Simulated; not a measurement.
# YPb3, PBEsol: a self-consistent calculation at fixed positions

Program: an electronic-structure code (development build), plane waves with its own PAW datasets. The cell is a known structure type with other elements put in, at an estimated volume. It was generated, and needn't be a real material.

## Input

Lengths are in Å, energies in eV and positions fractional. Keys for the starting density, mixing and convergence are left out.

```yaml
crystal:
  lattice:
    - [4.852936, 0.0, 0.0]
    - [0.0, 4.852936, 0.0]
    - [0.0, 0.0, 4.852936]
  atoms:
    - { symbol: "Y", position: [0.0, 0.0, 0.0] }
    - { symbol: Pb, position: [0.0, 0.5, 0.5] }
    - { symbol: Pb, position: [0.5, 0.0, 0.5] }
    - { symbol: Pb, position: [0.5, 0.5, 0.0] }
kpoints:
  mp_grid: { grid: [4, 4, 4], shift: [0.5, 0.5, 0.5] }
magnetization:
  spin_polarized: false
scf:
  occupations: { method: fermi_dirac }
  lower_state_search: "off"
hamiltonian:
  pseudopotentials: { kind: paw }
  xc: pbesol
basis:
  ecutwfc: 420
```

## Result

- Free energy: -39061.3444 eV per cell, -9765.3361 eV per atom (its zero depends on the PAW datasets)
- Energy extrapolated to zero smearing: -39061.2998 eV per cell
- Valence electrons: 53
- k-points at the start of the run: 4
- Spin: not polarised

Electrons near each atom are the smooth valence density's integral over a sphere (radii in Å: Y 1.40, Pb 1.40). The spheres may overlap, only waves up to 11 Å⁻¹ are summed, and the values aren't ionic charges.

| Atom | Electrons |
|---|---|
| Y 1 | 8.80 |
| Pb 2 | 12.06 |
| Pb 3 | 12.06 |
| Pb 4 | 12.06 |

Long-wave Fourier components of the smooth valence density, as its integral over the cell times exp(-iG·r), in electrons:

| h k l | d, Å | Re | Im |
|---|---|---|---|
| 0 0 1 | 4.853 | -2.87 | 0.00 |
| 0 1 0 | 4.853 | -2.87 | 0.00 |
| 1 0 0 | 4.853 | -2.87 | 0.00 |
| 0 1 1 | 3.432 | -2.58 | 0.00 |
| 0 1 -1 | 3.432 | -2.58 | 0.00 |
| 1 0 1 | 3.432 | -2.58 | 0.00 |
| 1 0 -1 | 3.432 | -2.58 | 0.00 |
| 1 1 0 | 3.432 | -2.58 | 0.00 |
| 1 -1 0 | 3.432 | -2.58 | 0.00 |
| 1 1 1 | 2.802 | 25.5 | 0.00 |
| 1 1 -1 | 2.802 | 25.5 | 0.00 |
| 1 -1 1 | 2.802 | 25.5 | 0.00 |
| 1 -1 -1 | 2.802 | 25.5 | 0.00 |
| 0 0 2 | 2.426 | 21.2 | 0.00 |

This state isn't known to be the ground state.
